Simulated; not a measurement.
# Sn4Cu4La2, a composed functional: a self-consistent calculation at fixed positions

Program: an electronic-structure code (development build), plane waves with its own PAW datasets. The cell is strained, with displaced atoms. It was generated, and needn't be a real material.

## Input

Lengths are in Å, energies in eV and positions fractional. Keys for the starting density, mixing and convergence are left out.

```yaml
crystal:
  lattice:
    - [4.425209, -0.022944, 0.026835]
    - [-0.022944, 4.498012, -0.075921]
    - [0.063174, -0.178731, 10.734149]
  atoms:
    - { symbol: Sn, position: [0.001139, 0.462377, 0.895479] }
    - { symbol: Sn, position: [0.504827, 0.984261, 0.112209] }
    - { symbol: Cu, position: [0.995047, 0.508239, 0.642746] }
    - { symbol: Cu, position: [0.540996, 0.987274, 0.383592] }
    - { symbol: La, position: [0.986352, 0.513211, 0.234682] }
    - { symbol: La, position: [0.487549, 0.00502, 0.77038] }
    - { symbol: Sn, position: [0.990954, 0.057694, 0.478674] }
    - { symbol: Sn, position: [0.472476, 0.56584, 0.498706] }
    - { symbol: Cu, position: [0.0002, 0.906605, 0.992412] }
    - { symbol: Cu, position: [0.394736, 0.5369, 0.018212] }
kpoints:
  mp_grid: { grid: [3, 3, 1], shift: [0, 0, 0] }
magnetization:
  spin_polarized: false
scf:
  occupations: { method: fermi_dirac }
hamiltonian:
  pseudopotentials: { kind: paw }
  xc:
    exchange: pbe
    correlation: pbe
    exx: { coeff: 0.347, omega: 0.193 }
basis:
  ecutwfc: 420
```

## Result

The hybrid ran on the mesh above. Its free energy and density were then corrected to a 4×4×2 mesh, by adding the change that a PBE run showed between the two meshes.

- Free energy: -63130.6608 eV per cell, -6313.0661 eV per atom (its zero depends on the PAW datasets)
- Valence electrons: 154
- k-points at the start of the run: 5
- Spin: not polarised

Electrons near each atom are the smooth valence density's integral over a sphere (radii in Å: Sn 1.40, Cu 1.40, La 1.40). The spheres may overlap, only waves up to 11 Å⁻¹ are summed, and the values aren't ionic charges.

| Atom | Electrons |
|---|---|
| Sn 1 | 12.66 |
| Sn 2 | 12.52 |
| Cu 3 | 18.54 |
| Cu 4 | 18.98 |
| La 5 | 8.14 |
| La 6 | 8.07 |
| Sn 7 | 12.45 |
| Sn 8 | 12.40 |
| Cu 9 | 19.00 |
| Cu 10 | 19.12 |

Long-wave Fourier components of the smooth valence density, as its integral over the cell times exp(-iG·r), in electrons:

| h k l | d, Å | Re | Im |
|---|---|---|---|
| 0 0 1 | 10.729 | 8.03 | -1.55 |
| 0 0 2 | 5.364 | 44.7 | 1.50 |
| 0 1 0 | 4.496 | -1.95 | 14.8 |
| 1 0 0 | 4.425 | 4.25 | -6.40 |
| 0 1 -1 | 4.197 | -6.84 | 32.9 |
| 1 0 1 | 4.108 | 7.73 | 13.2 |
| 0 1 1 | 4.098 | -1.61 | -13.5 |
| 1 0 -1 | 4.074 | 2.64 | -37.4 |
| 0 0 3 | 3.576 | 23.7 | -12.0 |
| 0 1 -2 | 3.504 | -1.08 | -9.97 |
| 1 0 2 | 3.433 | -6.19 | -17.9 |
| 1 0 -2 | 3.394 | 4.27 | -2.16 |
| 0 1 2 | 3.390 | 5.78 | 33.6 |
| 1 -1 0 | 3.170 | -17.4 | 17.4 |

This state isn't known to be the ground state.
